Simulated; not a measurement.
# Sn2As4Zn2, a composed functional: a self-consistent calculation at fixed positions

Program: an electronic-structure code (development build), plane waves with its own PAW datasets. The cell matches entry 2310651 of the Crystallography Open Database, at 1.044 times its volume per atom.

## Input

Lengths are in Å, energies in eV and positions fractional. Keys for the starting density, mixing and convergence are left out.

```yaml
crystal:
  lattice:
    - [0.0, 5.935044, 0.0]
    - [5.935044, 0.0, 0.0]
    - [2.967522, 2.967522, -5.935044]
  atoms:
    - { symbol: Sn, position: [0.5, 0.5, 0.0] }
    - { symbol: Sn, position: [0.25, 0.75, 0.5] }
    - { symbol: As, position: [0.375, 0.362, 0.75] }
    - { symbol: As, position: [0.638, 0.125, 0.25] }
    - { symbol: As, position: [0.875, 0.888, 0.75] }
    - { symbol: As, position: [0.112, 0.625, 0.25] }
    - { symbol: Zn, position: [0.0, 0.0, 0.0] }
    - { symbol: Zn, position: [0.75, 0.25, 0.5] }
kpoints:
  mp_grid: { grid: [4, 4, 3], shift: [0.0, 0.0, 0.0] }
magnetization:
  spin_polarized: false
scf:
  occupations: { method: gaussian, width: 0.1476 }
  lower_state_search: "off"
hamiltonian:
  pseudopotentials: { kind: paw }
  xc: { exchange: { pbe: 0.16, rpbe: 0.84 }, correlation: pbe }
basis:
  ecutwfc: 420
```

## Result

- Free energy: -38155.7306 eV per cell, -4769.4663 eV per atom (its zero depends on the PAW datasets)
- Energy extrapolated to zero smearing: -38155.7278 eV per cell
- Valence electrons: 112
- k-points at the start of the run: 17
- Spin: not polarised

Electrons near each atom are the smooth valence density's integral over a sphere (radii in Å: Sn 1.40, As 1.40, Zn 1.40). The spheres may overlap, only waves up to 11 Å⁻¹ are summed, and the values aren't ionic charges.

| Atom | Electrons |
|---|---|
| Sn 1 | 12.35 |
| Sn 2 | 12.35 |
| As 3 | 14.17 |
| As 4 | 14.17 |
| As 5 | 14.17 |
| As 6 | 14.17 |
| Zn 7 | 11.31 |
| Zn 8 | 11.31 |

Long-wave Fourier components of the smooth valence density, as its integral over the cell times exp(-iG·r), in electrons:

| h k l | d, Å | Re | Im |
|---|---|---|---|
| 0 1 0 | 5.309 | 0.64 | -0.64 |
| 0 1 1 | 5.309 | 0.64 | 0.64 |
| 1 0 0 | 5.309 | 0.64 | 0.64 |
| 1 0 1 | 5.309 | 0.64 | -0.64 |
| 1 1 0 | 3.427 | 36.1 | 43.6 |
| 1 1 2 | 3.427 | 36.1 | -43.6 |
| 1 -1 1 | 3.427 | 36.1 | 43.6 |
| 1 -1 -1 | 3.427 | 36.1 | -43.6 |
| 0 1 2 | 3.292 | -1.09 | 1.09 |
| 0 1 -1 | 3.292 | -1.09 | -1.09 |
| 1 0 2 | 3.292 | -1.09 | -1.09 |
| 1 0 -1 | 3.292 | -1.09 | 1.09 |
| 0 0 2 | 2.967 | -7.09 | 0.00 |
| 0 2 1 | 2.967 | -6.84 | 0.00 |

This state isn't known to be the ground state.
